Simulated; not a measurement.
# Mn2O4, r2SCAN +U: a self-consistent calculation at fixed positions

Program: an electronic-structure code (development build), plane waves with its own PAW datasets. The cell is a known structure type with other elements put in, at an estimated volume. It was generated, and needn't be a real material.

## Input

Lengths are in Å, energies in eV and positions fractional. Keys for the starting density, mixing and convergence are left out.

```yaml
crystal:
  lattice:
    - [4.51656116, 0.0, 0.0]
    - [0.0, 4.51656116, 0.0]
    - [0.0, 0.0, 2.96896905]
  atoms:
    - { symbol: Mn, position: [0.0, 0.0, 0.0], spin: 3.0 }
    - { symbol: Mn, position: [0.5, 0.5, 0.5], spin: 3.0 }
    - { symbol: O, position: [0.304, 0.304, 0.0] }
    - { symbol: O, position: [0.696, 0.696, 0.0] }
    - { symbol: O, position: [0.804, 0.196, 0.5] }
    - { symbol: O, position: [0.196, 0.804, 0.5] }
kpoints:
  mp_grid: { grid: [4, 4, 6], shift: [0.0, 0.0, 0.0] }
magnetization:
  spin_polarized: true
scf:
  occupations: { method: fermi_dirac }
hamiltonian:
  pseudopotentials: { kind: paw }
  xc: r2scan
  hubbard:
    projectors: all-electron-ortho-atomic
    sites: [{ species: Mn, l: d, u_eff: 6.31 }]
basis:
  ecutwfc: 500
```

## Result

- Free energy: -10076.3971 eV per cell, -1679.3995 eV per atom (its zero depends on the PAW datasets)
- Energy extrapolated to zero smearing: -10076.3488 eV per cell
- Valence electrons: 54
- k-points at the start of the run: 24
- Spin: collinear
- Total spin moment of the cell: about 6.0 μB

Electrons near each atom are the smooth valence density's integral over a sphere (radii in Å: Mn 1.40, O 0.95). The spheres may overlap, only waves up to 11 Å⁻¹ are summed, and the values aren't ionic charges. The spin moments are the program's own, from other spheres that don't overlap.

| Atom | Electrons | Spin moment, μB |
|---|---|---|
| Mn 1 | 15.24 | 3.38 |
| Mn 2 | 15.24 | 3.38 |
| O 3 | 5.70 | -0.42 |
| O 4 | 5.70 | -0.42 |
| O 5 | 5.70 | -0.42 |
| O 6 | 5.70 | -0.42 |

Long-wave Fourier components of the smooth valence density, as its integral over the cell times exp(-iG·r), in electrons:

| h k l | d, Å | Re | Im |
|---|---|---|---|
| 1 1 0 | 3.194 | 22.9 | 0.00 |
| 1 -1 0 | 3.194 | 22.9 | 0.00 |
| 0 1 1 | 2.481 | 12.8 | 0.00 |
| 0 1 -1 | 2.481 | 12.8 | 0.00 |
| 1 0 1 | 2.481 | 12.8 | 0.00 |
| 1 0 -1 | 2.481 | 12.8 | 0.00 |
| 0 2 0 | 2.258 | 5.85 | 0.00 |
| 2 0 0 | 2.258 | 5.85 | 0.00 |
| 1 1 1 | 2.175 | -12.0 | 0.00 |
| 1 1 -1 | 2.175 | -12.0 | 0.00 |
| 1 -1 1 | 2.175 | 12.0 | 0.00 |
| 1 -1 -1 | 2.175 | 12.0 | 0.00 |
| 1 2 0 | 2.020 | 7.29 | 0.00 |
| 1 -2 0 | 2.020 | -7.29 | 0.00 |

This state isn't known to be the ground state.
